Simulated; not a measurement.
# Ge2Au2Y2, HSE06: a self-consistent calculation at fixed positions

Program: an electronic-structure code (development build), plane waves with its own PAW datasets. The cell matches entry 1510171 of the Crystallography Open Database, at 0.997 times its volume per atom.

## Input

Lengths are in Å, energies in eV and positions fractional. Keys for the starting density, mixing and convergence are left out.

```yaml
crystal:
  lattice:
    - [2.202567, 3.814956, 0.0]
    - [-2.202567, 3.814956, 0.0]
    - [0.0, 0.0, 7.300537]
  atoms:
    - { symbol: Ge, position: [0.3333, 0.3334, 0.825] }
    - { symbol: Ge, position: [0.6666, 0.6667, 0.325] }
    - { symbol: Au, position: [0.3333, 0.3334, 0.25] }
    - { symbol: Au, position: [0.6666, 0.6667, 0.75] }
    - { symbol: "Y", position: [0.0, 0.0, 0.0341] }
    - { symbol: "Y", position: [0.0, 0.0, 0.5341] }
kpoints:
  mp_grid: { grid: [3, 3, 2], shift: [0, 0, 0] }
magnetization:
  spin_polarized: false
scf:
  occupations: { method: fermi_dirac }
hamiltonian:
  pseudopotentials: { kind: paw }
  xc: hse06
basis:
  ecutwfc: 420
```

## Result

The hybrid ran on the mesh above. Its free energy and density were then corrected to a 5×5×3 mesh, by adding the change that a PBE run showed between the two meshes.

- Free energy: -42603.8738 eV per cell, -7100.6456 eV per atom (its zero depends on the PAW datasets)
- Valence electrons: 88
- k-points at the start of the run: 8
- Spin: not polarised

Electrons near each atom are the smooth valence density's integral over a sphere (radii in Å: Ge 1.40, Au 1.40, Y 1.40). The spheres may overlap, only waves up to 11 Å⁻¹ are summed, and the values aren't ionic charges.

| Atom | Electrons |
|---|---|
| Ge 1 | 13.15 |
| Ge 2 | 13.15 |
| Au 3 | 18.12 |
| Au 4 | 18.12 |
| Y 5 | 8.84 |
| Y 6 | 8.84 |

Long-wave Fourier components of the smooth valence density, as its integral over the cell times exp(-iG·r), in electrons:

| h k l | d, Å | Re | Im |
|---|---|---|---|
| 0 1 0 | 3.815 | -11.7 | 0.01 |
| 1 0 0 | 3.815 | -11.7 | -0.01 |
| 1 1 0 | 3.815 | -11.7 | 0.00 |
| 0 0 2 | 3.650 | -28.1 | 12.1 |
| 0 1 1 | 3.381 | -6.44 | -8.18 |
| 0 1 -1 | 3.381 | 6.43 | -8.18 |
| 1 0 1 | 3.381 | -6.43 | -8.18 |
| 1 0 -1 | 3.381 | 6.44 | -8.18 |
| 1 1 1 | 3.381 | 6.44 | 8.18 |
| 1 1 -1 | 3.381 | -6.44 | 8.18 |
| 0 1 2 | 2.637 | 23.5 | -10.9 |
| 0 1 -2 | 2.637 | 23.5 | 10.9 |
| 1 0 2 | 2.637 | 23.5 | -10.9 |
| 1 0 -2 | 2.637 | 23.5 | 10.9 |

This state isn't known to be the ground state.
